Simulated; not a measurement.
# Ba2WO6Mn, PBE +U: a self-consistent calculation at fixed positions

Program: an electronic-structure code (development build), plane waves with its own PAW datasets. The cell is a known structure type with other elements put in, at an estimated volume. It was generated, and needn't be a real material.

## Input

Lengths are in Å, energies in eV and positions fractional. Keys for the starting density, mixing and convergence are left out.

```yaml
crystal:
  lattice:
    - [0.0, 4.081467, 4.081467]
    - [4.081467, 0.0, 4.081467]
    - [4.081467, 4.081467, 0.0]
  atoms:
    - { symbol: Ba, position: [0.25, 0.25, 0.25] }
    - { symbol: Ba, position: [0.75, 0.75, 0.75] }
    - { symbol: W, position: [0.0, 0.0, 0.0], spin: 1.0 }
    - { symbol: O, position: [0.7682, 0.2318, 0.2318] }
    - { symbol: O, position: [0.2318, 0.7682, 0.2318] }
    - { symbol: O, position: [0.2318, 0.7682, 0.7682] }
    - { symbol: O, position: [0.7682, 0.2318, 0.7682] }
    - { symbol: O, position: [0.2318, 0.2318, 0.7682] }
    - { symbol: O, position: [0.7682, 0.7682, 0.2318] }
    - { symbol: Mn, position: [0.5, 0.5, 0.5], spin: -4.5 }
kpoints:
  mp_grid: { grid: [4, 4, 4], shift: [0.0, 0.0, 0.0] }
magnetization:
  spin_polarized: true
scf:
  occupations: { method: fermi_dirac, width: 0.0546 }
hamiltonian:
  pseudopotentials: { kind: paw }
  xc: pbe
  hubbard:
    projectors: all-electron-ortho-atomic
    sites:
      - { species: Mn, l: d, u_eff: 3.86 }
      - { species: W, l: d, u_eff: 3.97 }
      - { species: O, l: p, u_eff: 0.0 }
    v: [{ species: [Mn, O], l: [d, p], v: 0.97, r_cut: 2.627 }]
basis:
  ecutwfc: 420
```

## Result

- Free energy: -29591.6804 eV per cell, -2959.1680 eV per atom (its zero depends on the PAW datasets)
- Energy extrapolated to zero smearing: -29591.6804 eV per cell
- Valence electrons: 85
- k-points at the start of the run: 8
- Spin: collinear
- Total spin moment of the cell: about -5.0 μB

Electrons near each atom are the smooth valence density's integral over a sphere (radii in Å: Ba 1.40, W 1.40, O 0.95, Mn 1.40). The spheres may overlap, only waves up to 11 Å⁻¹ are summed, and the values aren't ionic charges. The spin moments are the program's own, from other spheres that don't overlap.

| Atom | Electrons | Spin moment, μB |
|---|---|---|
| Ba 1 | 7.40 | 0.00 |
| Ba 2 | 7.40 | 0.00 |
| W 3 | 13.82 | -0.04 |
| O 4 | 5.77 | -0.03 |
| O 5 | 5.77 | -0.03 |
| O 6 | 5.77 | -0.03 |
| O 7 | 5.77 | -0.03 |
| O 8 | 5.77 | -0.03 |
| O 9 | 5.77 | -0.03 |
| Mn 10 | 14.15 | -4.20 |

Long-wave Fourier components of the smooth valence density, as the integral over the cell of the density times exp(-iG·r), in electrons:

| h k l | d, Å | Re | Im |
|---|---|---|---|
| 0 0 1 | 4.713 | 1.37 | 0.00 |
| 0 1 0 | 4.713 | 1.37 | 0.00 |
| 1 0 0 | 4.713 | 1.37 | 0.00 |
| 1 1 1 | 4.713 | 1.37 | 0.00 |
| 0 1 1 | 4.082 | 21.2 | 0.00 |
| 1 0 1 | 4.082 | 21.2 | 0.00 |
| 1 1 0 | 4.082 | 21.2 | 0.00 |
| 0 1 -1 | 2.886 | 14.9 | 0.00 |
| 1 0 -1 | 2.886 | 14.9 | 0.00 |
| 1 1 2 | 2.886 | 14.9 | 0.00 |
| 1 2 1 | 2.886 | 14.9 | 0.00 |
| 1 -1 0 | 2.886 | 14.9 | 0.00 |
| 2 1 1 | 2.886 | 14.9 | 0.00 |
| 0 1 2 | 2.461 | -4.41 | 0.00 |

This state isn't known to be the ground state.
